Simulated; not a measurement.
# EuPd3B, PBE +U: a self-consistent calculation at fixed positions

Program: an electronic-structure code (development build), plane waves with its own PAW datasets. The cell matches entry 1511115 of the Crystallography Open Database, at 0.996 times its volume per atom.

## Input

Lengths are in Å, energies in eV and positions fractional. Keys for the starting density, mixing and convergence are left out.

```yaml
crystal:
  lattice:
    - [4.19067388, 0.0, 0.0]
    - [0.0, 4.19067388, 0.0]
    - [0.0, 0.0, 4.19067388]
  atoms:
    - { symbol: Eu, position: [0.0, 0.0, 0.0] }
    - { symbol: Pd, position: [0.0, 0.5, 0.5] }
    - { symbol: Pd, position: [0.5, 0.0, 0.5] }
    - { symbol: Pd, position: [0.5, 0.5, 0.0] }
    - { symbol: B, position: [0.5, 0.5, 0.5] }
kpoints:
  mp_grid: { grid: [4, 4, 4], shift: [0.0, 0.0, 0.0] }
magnetization:
  spin_polarized: true
scf:
  occupations: { method: fermi_dirac }
hamiltonian:
  pseudopotentials: { kind: paw }
  xc: pbe
  hubbard:
    projectors: all-electron-ortho-atomic
    sites:
      - { species: Eu, l: f, u_eff: 4.91 }
      - { species: Pd, l: d, u_eff: 0.51 }
basis:
  ecutwfc: 420
```

## Result

- Free energy: -29841.9410 eV per cell, -5968.3882 eV per atom (its zero depends on the PAW datasets)
- Energy extrapolated to zero smearing: -29841.8761 eV per cell
- Valence electrons: 74
- k-points at the start of the run: 10
- Spin: collinear
- Total spin moment of the cell: about 7.1 μB

Electrons near each atom are the smooth valence density's integral over a sphere (radii in Å: Eu 1.40, Pd 1.40, B 1.15). The spheres may overlap, only waves up to 11 Å⁻¹ are summed, and the values aren't ionic charges. The spin moments are the program's own, from other spheres that don't overlap.

| Atom | Electrons | Spin moment, μB |
|---|---|---|
| Eu 1 | 15.08 | 6.84 |
| Pd 2 | 17.61 | 0.00 |
| Pd 3 | 17.61 | 0.00 |
| Pd 4 | 17.61 | 0.00 |
| B 5 | 3.35 | 0.00 |

Long-wave Fourier components of the smooth valence density, as its integral over the cell times exp(-iG·r), in electrons:

| h k l | d, Å | Re | Im |
|---|---|---|---|
| 0 0 1 | 4.191 | -3.83 | 0.00 |
| 0 1 0 | 4.191 | -3.83 | 0.00 |
| 1 0 0 | 4.191 | -3.83 | 0.00 |
| 0 1 1 | 2.963 | -0.54 | 0.00 |
| 0 1 -1 | 2.963 | -0.54 | 0.00 |
| 1 0 1 | 2.963 | -0.54 | 0.00 |
| 1 0 -1 | 2.963 | -0.54 | 0.00 |
| 1 1 0 | 2.963 | -0.54 | 0.00 |
| 1 -1 0 | 2.963 | -0.54 | 0.00 |
| 1 1 1 | 2.420 | 35.4 | 0.00 |
| 1 1 -1 | 2.420 | 35.4 | 0.00 |
| 1 -1 1 | 2.420 | 35.4 | 0.00 |
| 1 -1 -1 | 2.420 | 35.4 | 0.00 |
| 0 0 2 | 2.095 | 30.7 | 0.00 |

This state isn't known to be the ground state.
